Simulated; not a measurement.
# Pt2Si, PBEsol: a self-consistent calculation at fixed positions

Program: an electronic-structure code (development build), plane waves with its own PAW datasets. The cell is a known structure type with other elements put in, then strained and with its atoms displaced. It was generated, and needn't be a real material.

## Input

Lengths are in Å, energies in eV and positions fractional. Keys for the starting density, mixing and convergence are left out.

```yaml
crystal:
  lattice:
    - [0.029864, 0.071325, 3.912619]
    - [2.800062, -0.009643, 0.020968]
    - [1.370633, 4.078046, -1.870698]
  atoms:
    - { symbol: Pt, position: [0.394651, 0.586538, 0.733143] }
    - { symbol: Pt, position: [0.649233, 0.25102, 0.289946] }
    - { symbol: Si, position: [0.981543, 0.004512, 0.968056] }
kpoints:
  mp_grid: { grid: [5, 7, 5], shift: [0.5, 0.5, 0.0] }
magnetization:
  spin_polarized: false
scf:
  occupations: { method: fermi_dirac }
  lower_state_search: "off"
hamiltonian:
  pseudopotentials: { kind: paw }
  xc: pbesol
basis:
  ecutwfc: 420
```

## Result

- Free energy: -25388.7649 eV per cell, -8462.9216 eV per atom (its zero depends on the PAW datasets)
- Energy extrapolated to zero smearing: -25388.7355 eV per cell
- Valence electrons: 40
- k-points at the start of the run: 88
- Spin: not polarised

Electrons near each atom are the smooth valence density's integral over a sphere (radii in Å: Pt 1.40, Si 1.40). The spheres may overlap, only waves up to 11 Å⁻¹ are summed, and the values aren't ionic charges.

| Atom | Electrons |
|---|---|
| Pt 1 | 17.35 |
| Pt 2 | 17.26 |
| Si 3 | 3.51 |

Long-wave Fourier components of the smooth valence density, as the integral over the cell of the density times exp(-iG·r), in electrons:

| h k l | d, Å | Re | Im |
|---|---|---|---|
| 0 0 1 | 4.116 | -2.89 | 0.73 |
| 1 0 0 | 3.583 | -15.7 | 2.61 |
| 1 0 -1 | 3.483 | -12.8 | 0.81 |
| 0 1 0 | 2.657 | -7.63 | -4.70 |
| 0 1 1 | 2.645 | -12.7 | -6.14 |
| 1 1 0 | 2.293 | 14.5 | 5.59 |
| 1 0 1 | 2.286 | 12.9 | -2.64 |
| 1 -1 -1 | 2.260 | 13.1 | -8.40 |
| 1 0 -2 | 2.209 | 13.6 | 0.03 |
| 0 0 2 | 2.058 | -12.4 | 1.89 |
| 1 1 1 | 2.017 | 1.02 | 0.32 |
| 1 -1 0 | 2.004 | -2.78 | 2.17 |
| 1 1 -1 | 1.990 | -4.72 | -2.29 |
| 0 1 -1 | 1.967 | 9.72 | 6.41 |

This state isn't known to be the ground state.
